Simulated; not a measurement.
# Rb4In4H8, a composed functional: a self-consistent calculation at fixed positions

Program: an electronic-structure code (development build), plane waves with its own PAW datasets. The cell is a known structure type with other elements put in, then strained and with its atoms displaced. It was generated, and needn't be a real material.

## Input

Lengths are in Å, energies in eV and positions fractional. Keys for the starting density, mixing and convergence are left out.

```yaml
crystal:
  lattice:
    - [7.636751, 0.070874, 0.01391]
    - [0.042635, 4.615333, -0.007942]
    - [0.017816, -0.016909, 9.724262]
  atoms:
    - { symbol: Rb, position: [0.373019, 0.267136, 0.183819] }
    - { symbol: Rb, position: [0.133717, 0.72532, 0.660635] }
    - { symbol: Rb, position: [0.869543, 0.251076, 0.313993] }
    - { symbol: Rb, position: [0.628781, 0.737739, 0.815862] }
    - { symbol: In, position: [0.425827, 0.251109, 0.527792] }
    - { symbol: In, position: [0.064522, 0.746839, 0.021976] }
    - { symbol: In, position: [0.918865, 0.252391, 0.958191] }
    - { symbol: In, position: [0.572366, 0.804356, 0.448156] }
    - { symbol: H, position: [0.209992, 0.261325, 0.495789] }
    - { symbol: H, position: [0.299566, 0.762003, 0.961476] }
    - { symbol: H, position: [0.707187, 0.304296, 0.030064] }
    - { symbol: H, position: [0.767089, 0.748297, 0.524081] }
    - { symbol: H, position: [0.101414, 0.792932, 0.2134] }
    - { symbol: H, position: [0.366206, 0.256216, 0.707461] }
    - { symbol: H, position: [0.623416, 0.789842, 0.289217] }
    - { symbol: H, position: [0.921409, 0.220979, 0.815833] }
kpoints:
  mp_grid: { grid: [3, 4, 2], shift: [0.5, 0.5, 0.5] }
magnetization:
  spin_polarized: false
scf:
  occupations: { method: fermi_dirac }
  lower_state_search: "off"
hamiltonian:
  pseudopotentials: { kind: paw }
  xc: { exchange: r2scan, correlation: pbe }
basis:
  ecutwfc: 500
```

## Result

- Free energy: -35685.2461 eV per cell, -2230.3279 eV per atom (its zero depends on the PAW datasets)
- Energy extrapolated to zero smearing: -35685.2461 eV per cell
- Valence electrons: 96
- k-points at the start of the run: 12
- Spin: not polarised

Electrons near each atom are the smooth valence density's integral over a sphere (radii in Å: Rb 1.40, In 1.40, H 0.66). The spheres may overlap, only waves up to 11 Å⁻¹ are summed, and the values aren't ionic charges.

| Atom | Electrons |
|---|---|
| Rb 1 | 7.48 |
| Rb 2 | 7.49 |
| Rb 3 | 7.49 |
| Rb 4 | 7.48 |
| In 5 | 11.87 |
| In 6 | 11.69 |
| In 7 | 12.12 |
| In 8 | 12.00 |
| H 9 | 0.71 |
| H 10 | 0.64 |
| H 11 | 0.67 |
| H 12 | 0.70 |
| H 13 | 0.64 |
| H 14 | 0.66 |
| H 15 | 0.73 |
| H 16 | 0.86 |

Long-wave Fourier components of the smooth valence density, as its integral over the cell times exp(-iG·r), in electrons:

| h k l | d, Å | Re | Im |
|---|---|---|---|
| 0 0 1 | 9.724 | -0.57 | -0.80 |
| 1 0 0 | 7.636 | -0.21 | 0.74 |
| 1 0 1 | 6.016 | 31.6 | 4.27 |
| 1 0 -1 | 5.995 | 29.7 | -0.11 |
| 0 0 2 | 4.862 | 21.6 | 4.02 |
| 0 1 0 | 4.615 | 1.08 | -0.63 |
| 0 1 -1 | 4.175 | 6.15 | 2.10 |
| 0 1 1 | 4.163 | -12.7 | -1.65 |
| 1 0 2 | 4.108 | -18.8 | -2.05 |
| 1 0 -2 | 4.094 | 21.8 | -0.20 |
| 1 1 0 | 3.982 | -2.72 | 2.44 |
| 1 -1 0 | 3.917 | -2.57 | 1.47 |
| 2 0 0 | 3.818 | 18.4 | 1.07 |
| 1 1 -1 | 3.687 | 14.7 | -3.51 |

This state isn't known to be the ground state.
